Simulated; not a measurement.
# Ca4Bi2Cd, a composed functional: a self-consistent calculation at fixed positions

Program: an electronic-structure code (development build), plane waves with its own PAW datasets. The cell is a crystal's, with a point defect. It was generated, and needn't be a real material.

## Input

Lengths are in Å, energies in eV and positions fractional. Keys for the starting density, mixing and convergence are left out.

```yaml
crystal:
  lattice:
    - [-0.01944, 4.85351, -0.015589]
    - [4.885072, -0.01944, 0.00308]
    - [2.427419, 2.444349, -8.610602]
  atoms:
    - { symbol: Ca, position: [0.504993, 0.986314, 0.996609] }
    - { symbol: Ca, position: [0.00756, 0.491964, 0.002713] }
    - { symbol: Ca, position: [0.3305, 0.338516, 0.326321] }
    - { symbol: Ca, position: [0.664145, 0.666527, 0.672483] }
    - { symbol: Bi, position: [0.151847, 0.147561, 0.719871] }
    - { symbol: Bi, position: [0.858212, 0.858498, 0.279607] }
    - { symbol: Cd, position: [0.810925, 0.27968, 0.49616] }
kpoints:
  mp_grid: { grid: [4, 4, 2], shift: [0.0, 0.0, 0.5] }
magnetization:
  spin_polarized: false
scf:
  occupations: { method: fermi_dirac, width: 0.0427 }
  lower_state_search: "off"
hamiltonian:
  pseudopotentials: { kind: paw }
  xc: { exchange: pbe, correlation: lda }
basis:
  ecutwfc: 420
```

## Result

- Free energy: -40653.3445 eV per cell, -5807.6206 eV per atom (its zero depends on the PAW datasets)
- Energy extrapolated to zero smearing: -40653.3360 eV per cell
- Valence electrons: 90
- k-points at the start of the run: 16
- Spin: not polarised

Electrons near each atom are the smooth valence density's integral over a sphere (radii in Å: Ca 1.40, Bi 1.40, Cd 1.40). The spheres may overlap, only waves up to 11 Å⁻¹ are summed, and the values aren't ionic charges.

| Atom | Electrons |
|---|---|
| Ca 1 | 8.47 |
| Ca 2 | 8.47 |
| Ca 3 | 8.55 |
| Ca 4 | 8.50 |
| Bi 5 | 13.04 |
| Bi 6 | 13.03 |
| Cd 7 | 19.04 |

Long-wave Fourier components of the smooth valence density, as its integral over the cell times exp(-iG·r), in electrons:

| h k l | d, Å | Re | Im |
|---|---|---|---|
| 0 0 1 | 8.604 | -14.3 | -0.46 |
| 0 1 0 | 4.701 | 3.02 | -16.4 |
| 0 1 1 | 4.698 | 9.73 | 17.0 |
| 1 0 1 | 4.679 | 1.17 | -16.8 |
| 1 0 0 | 4.663 | 12.3 | 14.9 |
| 0 0 2 | 4.302 | 2.34 | 0.73 |
| 0 1 -1 | 3.721 | -1.22 | 15.0 |
| 0 1 2 | 3.717 | -6.00 | -14.3 |
| 1 0 2 | 3.717 | 1.27 | 14.6 |
| 1 0 -1 | 3.693 | -10.5 | -13.1 |
| 1 -1 0 | 3.457 | 4.17 | 4.39 |
| 1 1 1 | 3.429 | 5.82 | 6.38 |
| 1 -1 1 | 3.214 | -5.99 | -1.36 |
| 1 -1 -1 | 3.202 | -6.94 | -1.93 |

This state isn't known to be the ground state.
